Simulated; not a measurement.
# PtHgCl6Rb2, B3LYP: a self-consistent calculation at fixed positions

Program: an electronic-structure code (development build), plane waves with its own PAW datasets. The cell is a known structure type with other elements put in, at an estimated volume. It was generated, and needn't be a real material.

## Input

Lengths are in Å, energies in eV and positions fractional. Keys for the starting density, mixing and convergence are left out.

```yaml
crystal:
  lattice:
    - [0.0, 7.39332, 0.0]
    - [7.39332, 0.0, 0.0]
    - [3.69666, 3.69666, -5.408703]
  atoms:
    - { symbol: Pt, position: [0.0, 0.0, 0.0] }
    - { symbol: Hg, position: [0.5, 0.5, 0.0] }
    - { symbol: Cl, position: [0.288, 0.288, 0.424] }
    - { symbol: Cl, position: [0.712, 0.712, 0.576] }
    - { symbol: Rb, position: [0.75, 0.25, 0.5] }
    - { symbol: Rb, position: [0.25, 0.75, 0.5] }
    - { symbol: Cl, position: [0.218, 0.218, 0.0] }
    - { symbol: Cl, position: [0.218, 0.782, 0.0] }
    - { symbol: Cl, position: [0.782, 0.782, 0.0] }
    - { symbol: Cl, position: [0.782, 0.218, 0.0] }
kpoints:
  mp_grid: { grid: [2, 2, 2], shift: [0, 0, 0] }
magnetization:
  spin_polarized: false
scf:
  occupations: { method: fermi_dirac, width: 0.0473 }
hamiltonian:
  pseudopotentials: { kind: paw }
  xc: b3lyp
basis:
  ecutwfc: 420
```

## Result

The hybrid ran on the mesh above. Its free energy and density were then corrected to a 3×3×4 mesh, by adding the change that a BLYP run showed between the two meshes.

- Free energy: -39444.4926 eV per cell, -3944.4493 eV per atom (its zero depends on the PAW datasets)
- Valence electrons: 98
- k-points at the start of the run: 4
- Spin: not polarised

Electrons near each atom are the smooth valence density's integral over a sphere (radii in Å: Pt 1.40, Hg 1.40, Cl 1.28, Rb 1.40). The spheres may overlap, only waves up to 11 Å⁻¹ are summed, and the values aren't ionic charges.

| Atom | Electrons |
|---|---|
| Pt 1 | 17.19 |
| Hg 2 | 18.64 |
| Cl 3 | 6.26 |
| Cl 4 | 6.26 |
| Rb 5 | 7.41 |
| Rb 6 | 7.41 |
| Cl 7 | 6.32 |
| Cl 8 | 6.32 |
| Cl 9 | 6.32 |
| Cl 10 | 6.32 |

Long-wave Fourier components of the smooth valence density, as its integral over the cell times exp(-iG·r), in electrons:

| h k l | d, Å | Re | Im |
|---|---|---|---|
| 0 1 0 | 6.104 | 0.20 | 0.00 |
| 0 1 1 | 6.104 | 0.20 | 0.00 |
| 1 0 0 | 6.104 | 0.20 | 0.00 |
| 1 0 1 | 6.104 | 0.20 | 0.00 |
| 0 0 1 | 5.409 | 31.4 | 0.00 |
| 1 1 1 | 5.228 | 30.6 | 0.00 |
| 1 -1 0 | 5.228 | 30.6 | 0.00 |
| 1 1 0 | 3.759 | 30.4 | 0.00 |
| 1 1 2 | 3.759 | 30.4 | 0.00 |
| 1 -1 1 | 3.759 | 30.4 | 0.00 |
| 1 -1 -1 | 3.759 | 30.4 | 0.00 |
| 0 2 1 | 3.697 | 29.8 | 0.00 |
| 2 0 1 | 3.697 | 29.8 | 0.00 |
| 0 1 2 | 3.241 | 6.53 | 0.00 |

This state isn't known to be the ground state.
